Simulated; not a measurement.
# Ga2Th, PBE with spin-orbit coupling: a self-consistent calculation at fixed positions

Program: an electronic-structure code (development build), plane waves with its own PAW datasets. The cell is a known structure type with other elements put in, then strained and with its atoms displaced. It was generated, and needn't be a real material.

## Input

Lengths are in Å, energies in eV and positions fractional. Keys for the starting density, mixing and convergence are left out.

```yaml
crystal:
  lattice:
    - [4.223002, -0.051185, -0.017205]
    - [-2.155828, 3.924245, -0.068818]
    - [-0.016387, -0.08515, 4.177918]
  atoms:
    - { symbol: Ga, position: [0.318811, 0.730003, 0.490605] }
    - { symbol: Ga, position: [0.683066, 0.305812, 0.424892] }
    - { symbol: Th, position: [0.98607, 0.992208, 0.007592] }
kpoints:
  mp_grid: { grid: [5, 5, 4], shift: [0.0, 0.5, 0.5] }
magnetization:
  noncollinear: true
  spin_orbit: true
scf:
  occupations: { method: methfessel_paxton, width: 0.0596 }
hamiltonian:
  pseudopotentials: { kind: paw_fr }
  xc: pbe
basis:
  ecutwfc: 420
```

## Result

- Free energy: -20874.2244 eV per cell, -6958.0748 eV per atom (its zero depends on the PAW datasets)
- Energy extrapolated to zero smearing: -20874.2245 eV per cell
- Valence electrons: 38
- k-points at the start of the run: 50
- Spin: spinor wavefunctions, with every site's spin moment under 0.01 μB

Electrons near each atom are the smooth valence density's integral over a sphere (radii in Å: Ga 1.40, Th 1.40). The spheres may overlap, only waves up to 11 Å⁻¹ are summed, and the values aren't ionic charges.

| Atom | Electrons |
|---|---|
| Ga 1 | 12.31 |
| Ga 2 | 12.32 |
| Th 3 | 8.50 |

Long-wave Fourier components of the smooth valence density, as its integral over the cell times exp(-iG·r), in electrons:

| h k l | d, Å | Re | Im |
|---|---|---|---|
| 0 0 1 | 4.175 | -13.6 | -5.77 |
| 0 1 0 | 3.895 | 1.00 | 0.85 |
| 1 -1 0 | 3.749 | -10.4 | -1.49 |
| 1 0 0 | 3.676 | -3.00 | 0.51 |
| 0 1 -1 | 2.907 | 10.7 | -2.49 |
| 1 -1 1 | 2.806 | 13.7 | 4.07 |
| 1 0 -1 | 2.796 | 6.78 | -0.58 |
| 0 1 1 | 2.793 | 3.66 | 0.06 |
| 1 -1 -1 | 2.774 | 18.5 | -2.20 |
| 1 0 1 | 2.723 | 12.8 | 2.72 |
| 1 -2 0 | 2.236 | 13.2 | 2.54 |
| 1 1 0 | 2.189 | 16.0 | -1.48 |
| 2 -1 0 | 2.111 | 14.0 | 1.45 |
| 0 0 2 | 2.088 | 12.5 | 6.48 |

This state isn't known to be the ground state.
